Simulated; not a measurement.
# Ti2O2, r2SCAN: a self-consistent calculation at fixed positions

Program: an electronic-structure code (development build), plane waves with its own PAW datasets. The cell is a known structure type with other elements put in, at an estimated volume. It was generated, and needn't be a real material.

## Input

Lengths are in Å, energies in eV and positions fractional. Keys for the starting density, mixing and convergence are left out.

```yaml
crystal:
  lattice:
    - [2.25601641, 2.25601641, 0.0]
    - [-2.25601641, 2.25601641, 0.0]
    - [0.0, 0.0, 4.51203283]
  atoms:
    - { symbol: Ti, position: [0.0, 0.0, 0.0], spin: 2.0 }
    - { symbol: Ti, position: [0.5, 0.5, 0.5], spin: 2.0 }
    - { symbol: O, position: [0.0, 0.0, 0.5] }
    - { symbol: O, position: [0.5, 0.5, 0.0] }
kpoints:
  mp_grid: { grid: [6, 6, 4], shift: [0.0, 0.0, 0.5] }
magnetization:
  spin_polarized: true
scf:
  occupations: { method: fermi_dirac, width: 0.0585 }
hamiltonian:
  pseudopotentials: { kind: paw }
  xc: r2scan
basis:
  ecutwfc: 500
```

## Result

- Free energy: -6150.2371 eV per cell, -1537.5593 eV per atom (its zero depends on the PAW datasets)
- Energy extrapolated to zero smearing: -6150.2183 eV per cell
- Valence electrons: 36
- k-points at the start of the run: 72 (the crystal's symmetry wasn't imposed)
- Spin: collinear
- Total spin moment of the cell: about 0.0 μB

Electrons near each atom are the smooth valence density's integral over a sphere (radii in Å: Ti 1.40, O 0.95). The spheres may overlap, only waves up to 11 Å⁻¹ are summed, and the values aren't ionic charges. The spin moments are the program's own, from other spheres that don't overlap.

| Atom | Electrons | Spin moment, μB |
|---|---|---|
| Ti 1 | 10.93 | -1.05 |
| Ti 2 | 10.93 | 1.05 |
| O 3 | 5.72 | 0.00 |
| O 4 | 5.72 | 0.00 |

Long-wave Fourier components of the smooth valence density, as its integral over the cell times exp(-iG·r), in electrons:

| h k l | d, Å | Re | Im |
|---|---|---|---|
| 0 1 1 | 2.605 | 4.94 | 0.00 |
| 0 1 -1 | 2.605 | 4.94 | 0.00 |
| 1 0 1 | 2.605 | 4.94 | 0.00 |
| 1 0 -1 | 2.605 | 4.94 | 0.00 |
| 0 0 2 | 2.256 | 18.2 | 0.00 |
| 1 1 0 | 2.256 | 18.4 | 0.00 |
| 1 -1 0 | 2.256 | 18.4 | 0.00 |
| 1 1 2 | 1.595 | 10.9 | 0.00 |
| 1 1 -2 | 1.595 | 10.9 | 0.00 |
| 1 -1 2 | 1.595 | 10.9 | 0.00 |
| 1 -1 -2 | 1.595 | 10.9 | 0.00 |
| 0 2 0 | 1.595 | 10.9 | 0.00 |
| 2 0 0 | 1.595 | 10.9 | 0.00 |
| 0 1 3 | 1.360 | 1.89 | 0.00 |

This state isn't known to be the ground state.
